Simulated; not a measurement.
# Sm3Bi, PBE: a self-consistent calculation at fixed positions

Program: an electronic-structure code (development build), plane waves with its own PAW datasets. The cell is a known structure type with other elements put in, then strained and with its atoms displaced. It was generated, and needn't be a real material.

## Input

Lengths are in Å, energies in eV and positions fractional. Keys for the starting density, mixing and convergence are left out.

```yaml
crystal:
  lattice:
    - [5.7899, 0.043637, -0.00836]
    - [0.043637, 5.7478, -0.051887]
    - [-0.00836, -0.051887, 5.711808]
  atoms:
    - { symbol: Sm, position: [0.040928, 0.496051, 0.506151] }
    - { symbol: Sm, position: [0.515114, 0.998853, 0.51995] }
    - { symbol: Sm, position: [0.501941, 0.499403, 0.99171] }
    - { symbol: Bi, position: [0.994395, 0.021026, 0.993833] }
kpoints:
  mp_grid: { grid: [3, 3, 3], shift: [0.5, 0.5, 0.5] }
magnetization:
  spin_polarized: false
scf:
  occupations: { method: fermi_dirac }
  lower_state_search: "off"
hamiltonian:
  pseudopotentials: { kind: paw }
  xc: pbe
basis:
  ecutwfc: 420
```

## Result

- Free energy: -37116.2973 eV per cell, -9279.0743 eV per atom (its zero depends on the PAW datasets)
- Energy extrapolated to zero smearing: -37114.9372 eV per cell
- Valence electrons: 63
- k-points at the start of the run: 14
- Spin: not polarised

Electrons near each atom are the smooth valence density's integral over a sphere (radii in Å: Sm 1.40, Bi 1.40). The spheres may overlap, only waves up to 11 Å⁻¹ are summed, and the values aren't ionic charges.

| Atom | Electrons |
|---|---|
| Sm 1 | 13.60 |
| Sm 2 | 13.60 |
| Sm 3 | 13.60 |
| Bi 4 | 12.74 |

Long-wave Fourier components of the smooth valence density, as its integral over the cell times exp(-iG·r), in electrons:

| h k l | d, Å | Re | Im |
|---|---|---|---|
| 1 0 0 | 5.789 | -1.07 | -1.51 |
| 0 1 0 | 5.747 | -0.79 | -1.92 |
| 0 0 1 | 5.711 | -0.60 | 3.32 |
| 1 1 0 | 4.110 | -0.19 | 2.41 |
| 0 1 -1 | 4.088 | -0.55 | -1.98 |
| 1 0 -1 | 4.071 | -0.20 | 3.40 |
| 1 0 1 | 4.060 | -0.28 | 1.11 |
| 1 -1 0 | 4.048 | -0.13 | 5.71 |
| 0 1 1 | 4.015 | -0.42 | -0.44 |
| 1 1 -1 | 3.360 | 37.2 | -3.24 |
| 1 -1 1 | 3.320 | 36.2 | -3.01 |
| 1 1 1 | 3.312 | 36.4 | -4.63 |
| 1 -1 -1 | 3.286 | 36.4 | -1.59 |
| 2 0 0 | 2.895 | 31.6 | -5.38 |

This state isn't known to be the ground state.
